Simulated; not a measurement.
# ScB2Ag3, r2SCAN: a self-consistent calculation at fixed positions

Program: an electronic-structure code (development build), plane waves with its own PAW datasets. The cell is a known structure type with other elements put in, then strained and with its atoms displaced. It was generated, and needn't be a real material.

## Input

Lengths are in Å, energies in eV and positions fractional. Keys for the starting density, mixing and convergence are left out.

```yaml
crystal:
  lattice:
    - [5.619799, 0.163448, -0.014149]
    - [-2.66835, 4.802144, -0.015123]
    - [-0.008718, -0.015793, 3.34105]
  atoms:
    - { symbol: Sc, position: [0.040464, 0.994962, 0.985043] }
    - { symbol: B, position: [0.338558, 0.72061, 0.030328] }
    - { symbol: B, position: [0.63087, 0.327433, 0.007998] }
    - { symbol: Ag, position: [0.534226, 0.014362, 0.550597] }
    - { symbol: Ag, position: [0.547337, 0.483962, 0.500574] }
    - { symbol: Ag, position: [0.984996, 0.493157, 0.506171] }
kpoints:
  mp_grid: { grid: [4, 4, 5], shift: [0.5, 0.0, 0.5] }
magnetization:
  spin_polarized: false
scf:
  occupations: { method: fermi_dirac }
  lower_state_search: "off"
hamiltonian:
  pseudopotentials: { kind: paw }
  xc: r2scan
basis:
  ecutwfc: 500
```

## Result

- Free energy: -25260.9412 eV per cell, -4210.1569 eV per atom (its zero depends on the PAW datasets)
- Energy extrapolated to zero smearing: -25260.8932 eV per cell
- Valence electrons: 74
- k-points at the start of the run: 40
- Spin: not polarised

Electrons near each atom are the smooth valence density's integral over a sphere (radii in Å: Sc 1.40, B 1.15, Ag 1.40). The spheres may overlap, only waves up to 11 Å⁻¹ are summed, and the values aren't ionic charges.

| Atom | Electrons |
|---|---|
| Sc 1 | 9.30 |
| B 2 | 2.49 |
| B 3 | 2.93 |
| Ag 4 | 18.52 |
| Ag 5 | 18.60 |
| Ag 6 | 18.33 |

Long-wave Fourier components of the smooth valence density, as its integral over the cell times exp(-iG·r), in electrons:

| h k l | d, Å | Re | Im |
|---|---|---|---|
| 1 0 0 | 4.992 | -9.49 | 7.27 |
| 0 1 0 | 4.878 | -8.95 | -3.25 |
| 1 -1 0 | 4.747 | -11.3 | -7.99 |
| 0 0 1 | 3.341 | -30.1 | 5.08 |
| 1 1 0 | 2.887 | -3.64 | -1.82 |
| 2 -1 0 | 2.806 | -2.59 | -0.23 |
| 1 0 -1 | 2.788 | 15.6 | -6.09 |
| 0 1 -1 | 2.768 | 16.9 | -0.83 |
| 1 0 1 | 2.765 | 13.8 | -11.1 |
| 1 -2 0 | 2.745 | -2.86 | 5.25 |
| 0 1 1 | 2.745 | 17.8 | 6.77 |
| 1 -1 1 | 2.733 | 16.0 | -1.60 |
| 1 -1 -1 | 2.732 | 16.4 | 5.15 |
| 2 0 0 | 2.496 | 33.4 | -11.2 |

This state isn't known to be the ground state.
